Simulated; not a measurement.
# Zn2W2O12Sr4, r2SCAN: a self-consistent calculation at fixed positions

Program: an electronic-structure code (development build), plane waves with its own PAW datasets. The cell is strained, with displaced atoms. It was generated, and needn't be a real material.

## Input

Lengths are in Å, energies in eV and positions fractional. Keys for the starting density, mixing and convergence are left out.

```yaml
crystal:
  lattice:
    - [-4.074104, 8.219065, 4.292422]
    - [3.881837, 0.11344, 3.873276]
    - [3.991354, 4.066195, 0.003923]
  atoms:
    - { symbol: Zn, position: [0.256809, 0.751837, 0.497507] }
    - { symbol: Zn, position: [0.747128, 0.24208, 0.507161] }
    - { symbol: W, position: [0.004097, 0.995543, 0.994389] }
    - { symbol: W, position: [0.499121, 0.494149, 0.010014] }
    - { symbol: O, position: [0.365633, 0.63054, 0.274485] }
    - { symbol: O, position: [0.865435, 0.145464, 0.277949] }
    - { symbol: O, position: [0.133026, 0.858049, 0.27435] }
    - { symbol: O, position: [0.634488, 0.380493, 0.279417] }
    - { symbol: O, position: [0.140475, 0.853318, 0.718083] }
    - { symbol: O, position: [0.630313, 0.360588, 0.731693] }
    - { symbol: O, position: [0.36127, 0.629727, 0.736961] }
    - { symbol: O, position: [0.864726, 0.151216, 0.719622] }
    - { symbol: O, position: [0.139215, 0.407896, 0.720225] }
    - { symbol: O, position: [0.638213, 0.917503, 0.723256] }
    - { symbol: O, position: [0.363543, 0.094053, 0.26672] }
    - { symbol: O, position: [0.865368, 0.602268, 0.263336] }
    - { symbol: Sr, position: [0.121956, 0.372809, 0.254296] }
    - { symbol: Sr, position: [0.627695, 0.876999, 0.25255] }
    - { symbol: Sr, position: [0.371947, 0.13124, 0.744732] }
    - { symbol: Sr, position: [0.8711, 0.617647, 0.762715] }
kpoints:
  mp_grid: { grid: [2, 4, 4], shift: [0.5, 0.0, 0.0] }
magnetization:
  spin_polarized: false
scf:
  occupations: { method: fermi_dirac }
  lower_state_search: "off"
hamiltonian:
  pseudopotentials: { kind: paw }
  xc: r2scan
basis:
  ecutwfc: 500
```

## Result

- Free energy: -48496.3362 eV per cell, -2424.8168 eV per atom (its zero depends on the PAW datasets)
- Energy extrapolated to zero smearing: -48496.2941 eV per cell
- Valence electrons: 164
- k-points at the start of the run: 16
- Spin: not polarised

Electrons near each atom are the smooth valence density's integral over a sphere (radii in Å: Zn 1.40, W 1.40, O 0.95, Sr 1.40). The spheres may overlap, only waves up to 11 Å⁻¹ are summed, and the values aren't ionic charges.

| Atom | Electrons |
|---|---|
| Zn 1 | 13.99 |
| Zn 2 | 14.03 |
| W 3 | 11.95 |
| W 4 | 11.99 |
| O 5 | 5.71 |
| O 6 | 5.69 |
| O 7 | 5.65 |
| O 8 | 5.68 |
| O 9 | 5.70 |
| O 10 | 5.68 |
| O 11 | 5.69 |
| O 12 | 5.68 |
| O 13 | 5.68 |
| O 14 | 5.73 |
| O 15 | 5.71 |
| O 16 | 5.67 |
| Sr 17 | 8.00 |
| Sr 18 | 7.99 |
| Sr 19 | 8.00 |
| Sr 20 | 7.99 |

Long-wave Fourier components of the smooth valence density, as its integral over the cell times exp(-iG·r), in electrons:

| h k l | d, Å | Re | Im |
|---|---|---|---|
| 1 0 0 | 9.564 | -0.61 | -0.48 |
| 1 0 1 | 4.832 | 0.35 | 0.55 |
| 2 0 0 | 4.782 | -9.07 | 0.14 |
| 0 1 1 | 4.769 | 0.37 | 1.54 |
| 0 1 0 | 4.663 | -1.02 | -0.81 |
| 1 1 1 | 4.629 | -10.1 | 0.43 |
| 0 0 1 | 4.627 | -9.52 | -0.04 |
| 1 -1 0 | 4.458 | -8.72 | -0.21 |
| 2 0 1 | 4.055 | 34.4 | -1.22 |
| 1 -1 -1 | 3.981 | 34.5 | -0.52 |
| 1 1 0 | 3.968 | 34.2 | 0.92 |
| 2 1 1 | 3.746 | 1.34 | -0.45 |
| 1 0 -1 | 3.715 | 0.55 | -0.11 |
| 2 -1 0 | 3.615 | -0.92 | -0.30 |

This state isn't known to be the ground state.
